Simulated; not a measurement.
# Te4Ca4Li4, r2SCAN: a self-consistent calculation at fixed positions

Program: an electronic-structure code (development build), plane waves with its own PAW datasets. The cell is a known structure type with other elements put in, at an estimated volume. It was generated, and needn't be a real material.

## Input

Lengths are in Å, energies in eV and positions fractional. Keys for the starting density, mixing and convergence are left out.

```yaml
crystal:
  lattice:
    - [7.969161, 0.0, 0.0]
    - [0.0, 4.760905, 0.0]
    - [0.0, 0.0, 8.65488]
  atoms:
    - { symbol: Te, position: [0.2486, 0.25, 0.8934] }
    - { symbol: Te, position: [0.2514, 0.75, 0.3934] }
    - { symbol: Te, position: [0.7486, 0.25, 0.6066] }
    - { symbol: Te, position: [0.7514, 0.75, 0.1066] }
    - { symbol: Ca, position: [0.0134, 0.25, 0.1947] }
    - { symbol: Ca, position: [0.4866, 0.75, 0.6947] }
    - { symbol: Ca, position: [0.5134, 0.25, 0.3053] }
    - { symbol: Ca, position: [0.9866, 0.75, 0.8053] }
    - { symbol: Li, position: [0.1567, 0.25, 0.5751] }
    - { symbol: Li, position: [0.3433, 0.75, 0.0751] }
    - { symbol: Li, position: [0.6567, 0.25, 0.9249] }
    - { symbol: Li, position: [0.8433, 0.75, 0.4249] }
kpoints:
  mp_grid: { grid: [3, 4, 2], shift: [0.5, 0.5, 0.5] }
magnetization:
  spin_polarized: false
scf:
  occupations: { method: fermi_dirac, width: 0.0422 }
  lower_state_search: "off"
hamiltonian:
  pseudopotentials: { kind: paw }
  xc: r2scan
basis:
  ecutwfc: 500
```

## Result

- Free energy: -36097.8842 eV per cell, -3008.1570 eV per atom (its zero depends on the PAW datasets)
- Energy extrapolated to zero smearing: -36097.8441 eV per cell
- Valence electrons: 116
- k-points at the start of the run: 4
- Spin: not polarised

Electrons near each atom are the smooth valence density's integral over a sphere (radii in Å: Te 1.40, Ca 1.40, Li 1.40). The spheres may overlap, only waves up to 11 Å⁻¹ are summed, and the values aren't ionic charges.

| Atom | Electrons |
|---|---|
| Te 1 | 14.16 |
| Te 2 | 14.16 |
| Te 3 | 14.16 |
| Te 4 | 14.16 |
| Ca 5 | 8.39 |
| Ca 6 | 8.39 |
| Ca 7 | 8.39 |
| Ca 8 | 8.39 |
| Li 9 | 2.54 |
| Li 10 | 2.54 |
| Li 11 | 2.54 |
| Li 12 | 2.54 |

Long-wave Fourier components of the smooth valence density, as its integral over the cell times exp(-iG·r), in electrons:

| h k l | d, Å | Re | Im |
|---|---|---|---|
| 1 0 1 | 5.862 | 6.70 | 0.00 |
| 1 0 -1 | 5.862 | 6.70 | 0.00 |
| 0 0 2 | 4.327 | -5.68 | 0.00 |
| 0 1 1 | 4.171 | 7.27 | 0.00 |
| 0 1 -1 | 4.171 | -7.27 | 0.00 |
| 2 0 0 | 3.985 | -23.0 | 0.00 |
| 1 0 2 | 3.803 | 36.8 | 0.00 |
| 1 0 -2 | 3.803 | -36.8 | 0.00 |
| 1 1 1 | 3.696 | -29.5 | 0.00 |
| 1 1 -1 | 3.696 | -29.5 | 0.00 |
| 1 -1 1 | 3.696 | 29.5 | 0.00 |
| 1 -1 -1 | 3.696 | 29.5 | 0.00 |
| 2 0 1 | 3.619 | -0.15 | 0.00 |
| 2 0 -1 | 3.619 | 0.15 | 0.00 |

This state isn't known to be the ground state.
